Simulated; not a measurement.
# Si2S8Cr4, r2SCAN: a self-consistent calculation at fixed positions

Program: an electronic-structure code (development build), plane waves with its own PAW datasets. The cell is a known structure type with other elements put in, at an estimated volume. It was generated, and needn't be a real material.

## Input

Lengths are in Å, energies in eV and positions fractional. Keys for the starting density, mixing and convergence are left out.

```yaml
crystal:
  lattice:
    - [0.0, 5.00586723, 5.00586723]
    - [5.00586723, 0.0, 5.00586723]
    - [5.00586723, 5.00586723, 0.0]
  atoms:
    - { symbol: Si, position: [0.125, 0.125, 0.125] }
    - { symbol: Si, position: [0.875, 0.875, 0.875] }
    - { symbol: S, position: [0.2409, 0.2409, 0.2409] }
    - { symbol: S, position: [0.2227, 0.7591, 0.7591] }
    - { symbol: S, position: [0.2409, 0.2409, 0.7773] }
    - { symbol: S, position: [0.7591, 0.2227, 0.7591] }
    - { symbol: S, position: [0.7773, 0.2409, 0.2409] }
    - { symbol: S, position: [0.7591, 0.7591, 0.7591] }
    - { symbol: S, position: [0.2409, 0.7773, 0.2409] }
    - { symbol: S, position: [0.7591, 0.7591, 0.2227] }
    - { symbol: Cr, position: [0.5, 0.5, 0.5] }
    - { symbol: Cr, position: [0.0, 0.5, 0.5] }
    - { symbol: Cr, position: [0.5, 0.5, 0.0] }
    - { symbol: Cr, position: [0.5, 0.0, 0.5] }
kpoints:
  mp_grid: { grid: [3, 3, 3], shift: [0.0, 0.0, 0.0] }
magnetization:
  spin_polarized: false
scf:
  occupations: { method: methfessel_paxton, width: 0.0119 }
  lower_state_search: "off"
hamiltonian:
  pseudopotentials: { kind: paw }
  xc: r2scan
basis:
  ecutwfc: 500
```

## Result

- Free energy: -22054.7552 eV per cell, -1575.3397 eV per atom (its zero depends on the PAW datasets)
- Energy extrapolated to zero smearing: -22054.7548 eV per cell
- Valence electrons: 112
- k-points at the start of the run: 4
- Spin: not polarised

Electrons near each atom are the smooth valence density's integral over a sphere (radii in Å: Si 1.40, S 1.32, Cr 1.40). The spheres may overlap, only waves up to 11 Å⁻¹ are summed, and the values aren't ionic charges.

| Atom | Electrons |
|---|---|
| Si 1 | 4.78 |
| Si 2 | 4.78 |
| S 3 | 5.57 |
| S 4 | 5.57 |
| S 5 | 5.57 |
| S 6 | 5.57 |
| S 7 | 5.57 |
| S 8 | 5.57 |
| S 9 | 5.57 |
| S 10 | 5.57 |
| Cr 11 | 12.94 |
| Cr 12 | 12.94 |
| Cr 13 | 12.94 |
| Cr 14 | 12.94 |

Long-wave Fourier components of the smooth valence density, as its integral over the cell times exp(-iG·r), in electrons:

| h k l | d, Å | Re | Im |
|---|---|---|---|
| 0 0 1 | 5.780 | -17.4 | 0.00 |
| 0 1 0 | 5.780 | -17.4 | 0.00 |
| 1 0 0 | 5.780 | -17.4 | 0.00 |
| 1 1 1 | 5.780 | 17.4 | 0.00 |
| 1 1 2 | 3.540 | -3.07 | 0.00 |
| 1 2 1 | 3.540 | -3.07 | 0.00 |
| 1 -1 0 | 3.540 | 3.07 | 0.00 |
| 2 1 1 | 3.540 | -3.07 | 0.00 |
| 0 1 -1 | 3.540 | 3.07 | 0.00 |
| 1 0 -1 | 3.540 | 3.07 | 0.00 |
| 0 1 2 | 3.019 | -20.8 | 0.00 |
| 0 2 1 | 3.019 | -20.8 | 0.00 |
| 1 0 2 | 3.019 | -20.8 | 0.00 |
| 1 1 -1 | 3.019 | 20.8 | 0.00 |

This state isn't known to be the ground state.
